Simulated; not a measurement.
# La4Pd4K4F12, r2SCAN: a self-consistent calculation at fixed positions

Program: an electronic-structure code (development build), plane waves with its own PAW datasets. The cell is a known structure type with other elements put in, at an estimated volume. It was generated, and needn't be a real material.

## Input

Lengths are in Å, energies in eV and positions fractional. Keys for the starting density, mixing and convergence are left out.

```yaml
crystal:
  lattice:
    - [0.0, 4.07232, 0.0]
    - [6.860387, -2.03616, 0.0]
    - [4.102802, 0.0, -14.651152]
  atoms:
    - { symbol: La, position: [0.65026, 0.30052, 0.45864] }
    - { symbol: La, position: [0.65026, 0.30052, 0.95864] }
    - { symbol: La, position: [0.34974, 0.69948, 0.04136] }
    - { symbol: La, position: [0.34974, 0.69948, 0.54136] }
    - { symbol: Pd, position: [0.00608, 0.01216, 0.112705], spin: 1.0 }
    - { symbol: Pd, position: [0.00608, 0.01216, 0.612705], spin: 1.0 }
    - { symbol: Pd, position: [0.99392, 0.98784, 0.387295], spin: 1.0 }
    - { symbol: Pd, position: [0.99392, 0.98784, 0.887295], spin: 1.0 }
    - { symbol: K, position: [0.35744, 0.71488, 0.2826] }
    - { symbol: K, position: [0.35744, 0.71488, 0.7826] }
    - { symbol: K, position: [0.64256, 0.28512, 0.2174] }
    - { symbol: K, position: [0.64256, 0.28512, 0.7174] }
    - { symbol: F, position: [0.8345, 0.669, 0.4321] }
    - { symbol: F, position: [0.8345, 0.669, 0.9321] }
    - { symbol: F, position: [0.1655, 0.331, 0.0679] }
    - { symbol: F, position: [0.1655, 0.331, 0.5679] }
    - { symbol: F, position: [0.4941, 0.9882, 0.3985] }
    - { symbol: F, position: [0.4941, 0.9882, 0.8985] }
    - { symbol: F, position: [0.5059, 0.0118, 0.1015] }
    - { symbol: F, position: [0.5059, 0.0118, 0.6015] }
    - { symbol: F, position: [0.151, 0.302, 0.3569] }
    - { symbol: F, position: [0.151, 0.302, 0.8569] }
    - { symbol: F, position: [0.849, 0.698, 0.1431] }
    - { symbol: F, position: [0.849, 0.698, 0.6431] }
kpoints:
  mp_grid: { grid: [5, 3, 2], shift: [0.5, 0.5, 0.0] }
magnetization:
  spin_polarized: true
scf:
  occupations: { method: cold, width: 0.0153 }
hamiltonian:
  pseudopotentials: { kind: paw }
  xc: r2scan
basis:
  ecutwfc: 500
```

## Result

- Free energy: -68901.7649 eV per cell, -2870.9069 eV per atom (its zero depends on the PAW datasets)
- Energy extrapolated to zero smearing: -68901.7651 eV per cell
- Valence electrons: 236
- k-points at the start of the run: 16
- Spin: collinear

Electrons near each atom are the smooth valence density's integral over a sphere (radii in Å: La 1.40, Pd 1.40, K 1.40, F 0.96). The spheres may overlap, only waves up to 11 Å⁻¹ are summed, and the values aren't ionic charges. The spin moments are the program's own, from other spheres that don't overlap.

| Atom | Electrons | Spin moment, μB |
|---|---|---|
| La 1 | 8.20 | 0.17 |
| La 2 | 8.20 | 0.17 |
| La 3 | 8.20 | 0.17 |
| La 4 | 8.20 | 0.17 |
| Pd 5 | 17.62 | 0.12 |
| Pd 6 | 17.62 | 0.12 |
| Pd 7 | 17.62 | 0.12 |
| Pd 8 | 17.62 | 0.12 |
| K 9 | 7.86 | 0.01 |
| K 10 | 7.86 | 0.01 |
| K 11 | 7.86 | 0.01 |
| K 12 | 7.86 | 0.01 |
| F 13 | 6.76 | 0.04 |
| F 14 | 6.76 | 0.04 |
| F 15 | 6.76 | 0.04 |
| F 16 | 6.76 | 0.04 |
| F 17 | 6.81 | 0.01 |
| F 18 | 6.81 | 0.01 |
| F 19 | 6.81 | 0.01 |
| F 20 | 6.81 | 0.01 |
| F 21 | 6.76 | 0.02 |
| F 22 | 6.76 | 0.02 |
| F 23 | 6.76 | 0.02 |
| F 24 | 6.76 | 0.02 |

Long-wave Fourier components of the smooth valence density, as its integral over the cell times exp(-iG·r), in electrons:

| h k l | d, Å | Re | Im |
|---|---|---|---|
| 0 0 2 | 7.326 | 31.9 | 0.00 |
| 0 1 0 | 6.606 | 53.1 | 0.00 |
| 0 1 2 | 5.735 | 11.8 | 0.00 |
| 0 1 -2 | 4.356 | 5.45 | 0.00 |
| 1 0 0 | 3.892 | 29.4 | 0.00 |
| 1 -1 0 | 3.892 | 29.4 | 0.00 |
| 0 0 4 | 3.663 | -68.0 | 0.00 |
| 0 1 4 | 3.647 | -67.1 | 0.00 |
| 1 0 2 | 3.556 | 10.1 | 0.00 |
| 1 -1 -2 | 3.556 | 10.1 | 0.00 |
| 0 2 2 | 3.371 | 3.98 | 0.00 |
| 1 0 -2 | 3.329 | 6.98 | 0.00 |
| 1 -1 2 | 3.329 | 6.98 | 0.00 |
| 0 2 0 | 3.303 | 8.00 | 0.00 |

This state isn't known to be the ground state.
